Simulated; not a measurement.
# Sr4Zn4As6, r2SCAN: a self-consistent calculation at fixed positions

Program: an electronic-structure code (development build), plane waves with its own PAW datasets. The cell is strained, with displaced atoms. It was generated, and needn't be a real material.

## Input

Lengths are in Å, energies in eV and positions fractional. Keys for the starting density, mixing and convergence are left out.

```yaml
crystal:
  lattice:
    - [0.103016, 4.483681, 0.122509]
    - [7.874021, -2.046526, 0.073536]
    - [-1.119118, 1.940758, -9.882969]
  atoms:
    - { symbol: Sr, position: [0.321057, 0.865614, 0.333923] }
    - { symbol: Sr, position: [0.733371, 0.121074, 0.663343] }
    - { symbol: Sr, position: [0.439162, 0.745665, 0.939096] }
    - { symbol: Sr, position: [0.61973, 0.270004, 0.031809] }
    - { symbol: Zn, position: [0.052602, 0.765338, 0.689642] }
    - { symbol: Zn, position: [0.9494, 0.240987, 0.331428] }
    - { symbol: Zn, position: [0.440855, 0.470983, 0.664103] }
    - { symbol: Zn, position: [0.600097, 0.528659, 0.357524] }
    - { symbol: As, position: [0.041693, 0.023735, 0.879113] }
    - { symbol: As, position: [0.9189, 0.962019, 0.116461] }
    - { symbol: As, position: [0.101278, 0.491799, 0.186168] }
    - { symbol: As, position: [0.857334, 0.48883, 0.800871] }
    - { symbol: As, position: [0.395861, 0.240746, 0.461699] }
    - { symbol: As, position: [0.617071, 0.766118, 0.543679] }
kpoints:
  mp_grid: { grid: [4, 3, 2], shift: [0.0, 0.0, 0.0] }
magnetization:
  spin_polarized: false
scf:
  occupations: { method: fermi_dirac, width: 0.0327 }
  lower_state_search: "off"
hamiltonian:
  pseudopotentials: { kind: paw }
  xc: r2scan
basis:
  ecutwfc: 500
```

## Result

- Free energy: -56722.6100 eV per cell, -4051.6150 eV per atom (its zero depends on the PAW datasets)
- Energy extrapolated to zero smearing: -56722.6099 eV per cell
- Valence electrons: 178
- k-points at the start of the run: 14
- Spin: not polarised

Electrons near each atom are the smooth valence density's integral over a sphere (radii in Å: Sr 1.40, Zn 1.40, As 1.40). The spheres may overlap, only waves up to 11 Å⁻¹ are summed, and the values aren't ionic charges.

| Atom | Electrons |
|---|---|
| Sr 1 | 8.04 |
| Sr 2 | 8.07 |
| Sr 3 | 8.04 |
| Sr 4 | 8.03 |
| Zn 5 | 11.17 |
| Zn 6 | 11.11 |
| Zn 7 | 11.19 |
| Zn 8 | 11.14 |
| As 9 | 14.17 |
| As 10 | 14.09 |
| As 11 | 14.10 |
| As 12 | 14.21 |
| As 13 | 14.22 |
| As 14 | 14.20 |

Long-wave Fourier components of the smooth valence density, as its integral over the cell times exp(-iG·r), in electrons:

| h k l | d, Å | Re | Im |
|---|---|---|---|
| 0 0 1 | 9.912 | -11.4 | 4.20 |
| 0 1 0 | 7.851 | -8.11 | -0.02 |
| 0 1 -1 | 6.592 | 26.7 | 0.76 |
| 0 1 1 | 5.793 | -1.45 | 1.47 |
| 0 0 2 | 4.956 | -10.0 | 2.36 |
| 0 1 -2 | 4.465 | 9.21 | -2.34 |
| 1 0 0 | 4.330 | 8.58 | 10.7 |
| 1 -1 0 | 4.177 | 16.7 | 1.10 |
| 1 0 1 | 4.172 | 24.9 | -0.34 |
| 1 -1 1 | 4.150 | 6.69 | 5.93 |
| 0 1 2 | 3.962 | 35.4 | -1.96 |
| 0 2 0 | 3.925 | 8.61 | 7.73 |
| 0 2 -1 | 3.826 | 26.3 | 2.29 |
| 1 0 -1 | 3.792 | 41.1 | 2.66 |

This state isn't known to be the ground state.
